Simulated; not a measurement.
# BePd, a composed functional: a self-consistent calculation at fixed positions

Program: an electronic-structure code (development build), plane waves with its own PAW datasets. The cell is strained, with displaced atoms. It was generated, and needn't be a real material.

## Input

Lengths are in Å, energies in eV and positions fractional. Keys for the starting density, mixing and convergence are left out.

```yaml
crystal:
  lattice:
    - [2.660414, -0.002639, 0.008088]
    - [-0.002639, 2.763231, -0.008096]
    - [0.008088, -0.008096, 2.810845]
  atoms:
    - { symbol: Be, position: [0.988372, 0.00688, 0.9535] }
    - { symbol: Pd, position: [0.499602, 0.519769, 0.48652] }
kpoints:
  mp_grid: { grid: [7, 6, 6], shift: [0.5, 0.5, 0.0] }
magnetization:
  spin_polarized: false
scf:
  occupations: { method: fermi_dirac }
  lower_state_search: "off"
hamiltonian:
  pseudopotentials: { kind: paw }
  xc: { exchange: { pbe: 0.29, rpbe: 0.71 }, correlation: lyp }
basis:
  ecutwfc: 420
```

## Result

- Free energy: -7069.2448 eV per cell, -3534.6224 eV per atom (its zero depends on the PAW datasets)
- Energy extrapolated to zero smearing: -7069.2351 eV per cell
- Valence electrons: 20
- k-points at the start of the run: 126
- Spin: not polarised

Electrons near each atom are the smooth valence density's integral over a sphere (radii in Å: Be 1.31, Pd 1.40). The spheres may overlap, only waves up to 11 Å⁻¹ are summed, and the values aren't ionic charges.

| Atom | Electrons |
|---|---|
| Be 1 | 2.47 |
| Pd 2 | 17.79 |

Long-wave Fourier components of the smooth valence density, as its integral over the cell times exp(-iG·r), in electrons:

| h k l | d, Å | Re | Im |
|---|---|---|---|
| 0 0 1 | 2.811 | -10.5 | -0.76 |
| 0 1 0 | 2.763 | -10.3 | 1.34 |
| 1 0 0 | 2.660 | -10.1 | 0.01 |
| 0 1 -1 | 1.976 | 7.10 | -1.52 |
| 0 1 1 | 1.965 | 7.18 | -0.26 |
| 1 0 1 | 1.938 | 7.00 | 0.63 |
| 1 0 -1 | 1.927 | 6.94 | -0.58 |
| 1 -1 0 | 1.918 | 6.87 | 0.88 |
| 1 1 0 | 1.915 | 6.85 | -0.83 |
| 1 -1 1 | 1.591 | -4.79 | -1.04 |
| 1 1 1 | 1.583 | -4.84 | 0.16 |
| 1 1 -1 | 1.582 | -4.74 | 1.00 |
| 1 -1 -1 | 1.578 | -4.82 | -0.19 |
| 0 0 2 | 1.405 | 3.40 | 0.56 |

This state isn't known to be the ground state.
